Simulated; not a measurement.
# Al4Lu2, PBE: a self-consistent calculation at fixed positions

Program: an electronic-structure code (development build), plane waves with its own PAW datasets. The cell is a known structure type with other elements put in, at an estimated volume. It was generated, and needn't be a real material.

## Input

Lengths are in Å, energies in eV and positions fractional. Keys for the starting density, mixing and convergence are left out.

```yaml
crystal:
  lattice:
    - [0.0, 4.149663, 4.149663]
    - [4.149663, 0.0, 4.149663]
    - [4.149663, 4.149663, 0.0]
  atoms:
    - { symbol: Al, position: [0.625, 0.625, 0.625] }
    - { symbol: Al, position: [0.125, 0.625, 0.625] }
    - { symbol: Al, position: [0.625, 0.625, 0.125] }
    - { symbol: Al, position: [0.625, 0.125, 0.625] }
    - { symbol: Lu, position: [0.0, 0.0, 0.0] }
    - { symbol: Lu, position: [0.25, 0.25, 0.25] }
kpoints:
  mp_grid: { grid: [4, 4, 4], shift: [0.0, 0.0, 0.0] }
magnetization:
  spin_polarized: false
scf:
  occupations: { method: fermi_dirac, width: 0.0157 }
  lower_state_search: "off"
hamiltonian:
  pseudopotentials: { kind: paw }
  xc: pbe
basis:
  ecutwfc: 420
```

## Result

- Free energy: -31616.7892 eV per cell, -5269.4649 eV per atom (its zero depends on the PAW datasets)
- Energy extrapolated to zero smearing: -31616.7862 eV per cell
- Valence electrons: 62
- k-points at the start of the run: 8
- Spin: not polarised

Electrons near each atom are the smooth valence density's integral over a sphere (radii in Å: Al 1.40, Lu 1.40). The spheres may overlap, only waves up to 11 Å⁻¹ are summed, and the values aren't ionic charges.

| Atom | Electrons |
|---|---|
| Al 1 | 1.88 |
| Al 2 | 1.88 |
| Al 3 | 1.88 |
| Al 4 | 1.88 |
| Lu 5 | 22.71 |
| Lu 6 | 22.71 |

Long-wave Fourier components of the smooth valence density, as its integral over the cell times exp(-iG·r), in electrons:

| h k l | d, Å | Re | Im |
|---|---|---|---|
| 0 0 1 | 4.792 | 18.7 | -18.7 |
| 0 1 0 | 4.792 | 18.7 | -18.7 |
| 1 0 0 | 4.792 | 18.7 | -18.7 |
| 1 1 1 | 4.792 | 18.7 | 18.7 |
| 0 1 -1 | 2.934 | 33.7 | 0.00 |
| 1 0 -1 | 2.934 | 33.7 | 0.00 |
| 1 1 2 | 2.934 | 33.7 | 0.00 |
| 1 2 1 | 2.934 | 33.7 | 0.00 |
| 1 -1 0 | 2.934 | 33.7 | 0.00 |
| 2 1 1 | 2.934 | 33.7 | 0.00 |
| 0 1 2 | 2.502 | 15.4 | 15.4 |
| 0 2 1 | 2.502 | 15.4 | 15.4 |
| 1 0 2 | 2.502 | 15.4 | 15.4 |
| 1 1 -1 | 2.502 | 15.4 | -15.4 |

This state isn't known to be the ground state.
